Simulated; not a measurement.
# Tl4La2, r2SCAN with spin-orbit coupling: a self-consistent calculation at fixed positions

Program: an electronic-structure code (development build), plane waves with its own PAW datasets. The cell is a known structure type with other elements put in, at an estimated volume. It was generated, and needn't be a real material.

## Input

Lengths are in Å, energies in eV and positions fractional. Keys for the starting density, mixing and convergence are left out.

```yaml
crystal:
  lattice:
    - [2.527667, 4.378045, 0.0]
    - [-2.527667, 4.378045, 0.0]
    - [0.0, 0.0, 8.186772]
  atoms:
    - { symbol: Tl, position: [0.3333, 0.3334, 0.452] }
    - { symbol: Tl, position: [0.6666, 0.6667, 0.952] }
    - { symbol: Tl, position: [0.3333, 0.3334, 0.048] }
    - { symbol: Tl, position: [0.6667, 0.6667, 0.548] }
    - { symbol: La, position: [0.0, 0.0, 0.25] }
    - { symbol: La, position: [0.0, 0.0, 0.75] }
kpoints:
  mp_grid: { grid: [4, 4, 3], shift: [0.0, 0.0, 0.0] }
magnetization:
  noncollinear: true
  spin_orbit: true
scf:
  occupations: { method: gaussian, width: 0.1944 }
hamiltonian:
  pseudopotentials: { kind: paw_fr }
  xc: r2scan
basis:
  ecutwfc: 500
```

## Result

- Free energy: -58206.9474 eV per cell, -9701.1579 eV per atom (its zero depends on the PAW datasets)
- Energy extrapolated to zero smearing: -58206.8976 eV per cell
- Valence electrons: 74
- k-points at the start of the run: 17
- Spin: spinor wavefunctions, with every site's spin moment under 0.01 μB

Electrons near each atom are the smooth valence density's integral over a sphere (radii in Å: Tl 1.40, La 1.40). The spheres may overlap, only waves up to 11 Å⁻¹ are summed, and the values aren't ionic charges.

| Atom | Electrons |
|---|---|
| Tl 1 | 11.43 |
| Tl 2 | 11.43 |
| Tl 3 | 11.43 |
| Tl 4 | 11.43 |
| La 5 | 8.13 |
| La 6 | 8.13 |

Long-wave Fourier components of the smooth valence density, as its integral over the cell times exp(-iG·r), in electrons:

| h k l | d, Å | Re | Im |
|---|---|---|---|
| 0 1 0 | 4.378 | -6.12 | 0.01 |
| 1 0 0 | 4.378 | -6.12 | 0.00 |
| 1 1 0 | 4.378 | -6.12 | 0.00 |
| 0 0 2 | 4.093 | 18.0 | 0.00 |
| 0 1 1 | 3.861 | -9.02 | 0.00 |
| 0 1 -1 | 3.861 | 9.02 | 0.00 |
| 1 0 1 | 3.861 | -9.03 | 0.00 |
| 1 0 -1 | 3.861 | 9.02 | 0.00 |
| 1 1 1 | 3.861 | 9.03 | 0.00 |
| 1 1 -1 | 3.861 | -9.02 | 0.00 |
| 0 1 2 | 2.990 | -19.1 | 0.00 |
| 0 1 -2 | 2.990 | -19.1 | 0.00 |
| 1 0 2 | 2.990 | -19.1 | 0.00 |
| 1 0 -2 | 2.990 | -19.1 | 0.00 |

This state isn't known to be the ground state.
